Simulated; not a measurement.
# Te2KAl, r2SCAN with spin-orbit coupling: a self-consistent calculation at fixed positions

Program: an electronic-structure code (development build), plane waves with its own PAW datasets. The cell is a known structure type with other elements put in, then strained and with its atoms displaced. It was generated, and needn't be a real material.

## Input

Lengths are in Å, energies in eV and positions fractional. Keys for the starting density, mixing and convergence are left out.

```yaml
crystal:
  lattice:
    - [2.017478, 3.637538, -0.034655]
    - [-2.135164, 3.705483, -0.044484]
    - [0.057029, -2.530421, 7.630517]
  atoms:
    - { symbol: Te, position: [0.282941, 0.306527, 0.784057] }
    - { symbol: Te, position: [0.736603, 0.725721, 0.202167] }
    - { symbol: K, position: [0.506471, 0.488214, 0.505631] }
    - { symbol: Al, position: [0.006814, 0.968691, 0.981924] }
kpoints:
  mp_grid: { grid: [5, 5, 3], shift: [0.0, 0.5, 0.0] }
magnetization:
  noncollinear: true
  spin_orbit: true
scf:
  occupations: { method: gaussian, width: 0.1744 }
hamiltonian:
  pseudopotentials: { kind: paw_fr }
  xc: r2scan
basis:
  ecutwfc: 500
```

## Result

- Free energy: -16051.8336 eV per cell, -4012.9584 eV per atom (its zero depends on the PAW datasets)
- Energy extrapolated to zero smearing: -16051.8336 eV per cell
- Valence electrons: 44
- k-points at the start of the run: 38
- Spin: spinor wavefunctions, with every site's spin moment under 0.01 μB

Electrons near each atom are the smooth valence density's integral over a sphere (radii in Å: Te 1.40, K 1.40, Al 1.40). The spheres may overlap, only waves up to 11 Å⁻¹ are summed, and the values aren't ionic charges.

| Atom | Electrons |
|---|---|
| Te 1 | 14.27 |
| Te 2 | 14.19 |
| K 3 | 7.91 |
| Al 4 | 1.78 |

Long-wave Fourier components of the smooth valence density, as the integral over the cell of the density times exp(-iG·r), in electrons:

| h k l | d, Å | Re | Im |
|---|---|---|---|
| 0 0 1 | 7.603 | 1.71 | 0.82 |
| 0 0 2 | 3.801 | -12.7 | -1.94 |
| 1 1 -1 | 3.635 | -1.96 | -1.01 |
| 0 1 0 | 3.610 | -10.5 | 0.26 |
| 1 0 0 | 3.518 | -8.07 | 0.38 |
| 0 1 -1 | 3.503 | -14.8 | 3.81 |
| 1 1 0 | 3.471 | -12.9 | 3.49 |
| 1 0 -1 | 3.409 | -14.5 | 2.04 |
| 1 1 -2 | 3.116 | 24.4 | -4.25 |
| 0 1 1 | 3.062 | 22.3 | -0.64 |
| 1 0 1 | 3.013 | 22.9 | -0.67 |
| 0 1 -2 | 2.877 | -9.05 | 0.20 |
| 1 1 1 | 2.830 | -15.3 | 1.39 |
| 1 0 -2 | 2.818 | -10.8 | 0.74 |

This state isn't known to be the ground state.
